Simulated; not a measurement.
# Bi2V2O8, PBE: a self-consistent calculation at fixed positions

Program: an electronic-structure code (development build), plane waves with its own PAW datasets. The cell is strained, with displaced atoms. It was generated, and needn't be a real material.

## Input

Lengths are in Å, energies in eV and positions fractional. Keys for the starting density, mixing and convergence are left out.

```yaml
crystal:
  lattice:
    - [-0.128549, 5.199366, -0.10567]
    - [5.218921, -0.128549, 0.116333]
    - [2.412719, 2.655734, -5.864522]
  atoms:
    - { symbol: Bi, position: [0.880682, 0.627387, 0.753073] }
    - { symbol: Bi, position: [0.120229, 0.373503, 0.251658] }
    - { symbol: V, position: [0.368457, 0.11869, 0.751066] }
    - { symbol: V, position: [0.626327, 0.876329, 0.245728] }
    - { symbol: O, position: [0.706281, 0.34378, 0.591141] }
    - { symbol: O, position: [0.84104, 0.701821, 0.095471] }
    - { symbol: O, position: [0.203804, 0.06222, 0.597167] }
    - { symbol: O, position: [0.565444, 0.202271, 0.093897] }
    - { symbol: O, position: [0.289331, 0.657974, 0.41195] }
    - { symbol: O, position: [0.160178, 0.294764, 0.908798] }
    - { symbol: O, position: [0.797417, 0.930858, 0.407877] }
    - { symbol: O, position: [0.434415, 0.796655, 0.910086] }
kpoints:
  mp_grid: { grid: [4, 4, 3], shift: [0.5, 0.5, 0.0] }
magnetization:
  spin_polarized: false
scf:
  occupations: { method: fermi_dirac }
  lower_state_search: "off"
hamiltonian:
  pseudopotentials: { kind: paw }
  xc: pbe
basis:
  ecutwfc: 420
```

## Result

- Free energy: -35160.8222 eV per cell, -2930.0685 eV per atom (its zero depends on the PAW datasets)
- Energy extrapolated to zero smearing: -35160.8221 eV per cell
- Valence electrons: 104
- k-points at the start of the run: 24
- Spin: not polarised

Electrons near each atom are the smooth valence density's integral over a sphere (radii in Å: Bi 1.40, V 1.40, O 0.95). The spheres may overlap, only waves up to 11 Å⁻¹ are summed, and the values aren't ionic charges.

| Atom | Electrons |
|---|---|
| Bi 1 | 12.47 |
| Bi 2 | 12.46 |
| V 3 | 14.30 |
| V 4 | 14.21 |
| O 5 | 5.68 |
| O 6 | 5.70 |
| O 7 | 5.73 |
| O 8 | 5.64 |
| O 9 | 5.69 |
| O 10 | 5.68 |
| O 11 | 5.66 |
| O 12 | 5.63 |

Long-wave Fourier components of the smooth valence density, as its integral over the cell times exp(-iG·r), in electrons:

| h k l | d, Å | Re | Im |
|---|---|---|---|
| 0 0 1 | 5.862 | 0.47 | 0.00 |
| 0 1 0 | 4.840 | 3.64 | 0.50 |
| 1 0 1 | 4.817 | 3.73 | 0.45 |
| 0 1 1 | 4.687 | 3.04 | 0.46 |
| 1 0 0 | 4.680 | -2.11 | -0.34 |
| 1 -1 0 | 3.769 | -0.53 | -0.37 |
| 1 1 1 | 3.592 | -0.22 | 0.04 |
| 1 -1 1 | 3.260 | 34.1 | 0.16 |
| 0 1 -1 | 3.193 | -8.67 | -0.32 |
| 1 0 2 | 3.183 | 8.85 | 0.79 |
| 1 -1 -1 | 3.087 | -32.3 | 0.02 |
| 1 1 0 | 3.067 | -32.6 | -0.44 |
| 1 0 -1 | 3.065 | -10.7 | 0.00 |
| 0 1 2 | 3.063 | -9.73 | -0.51 |

This state isn't known to be the ground state.
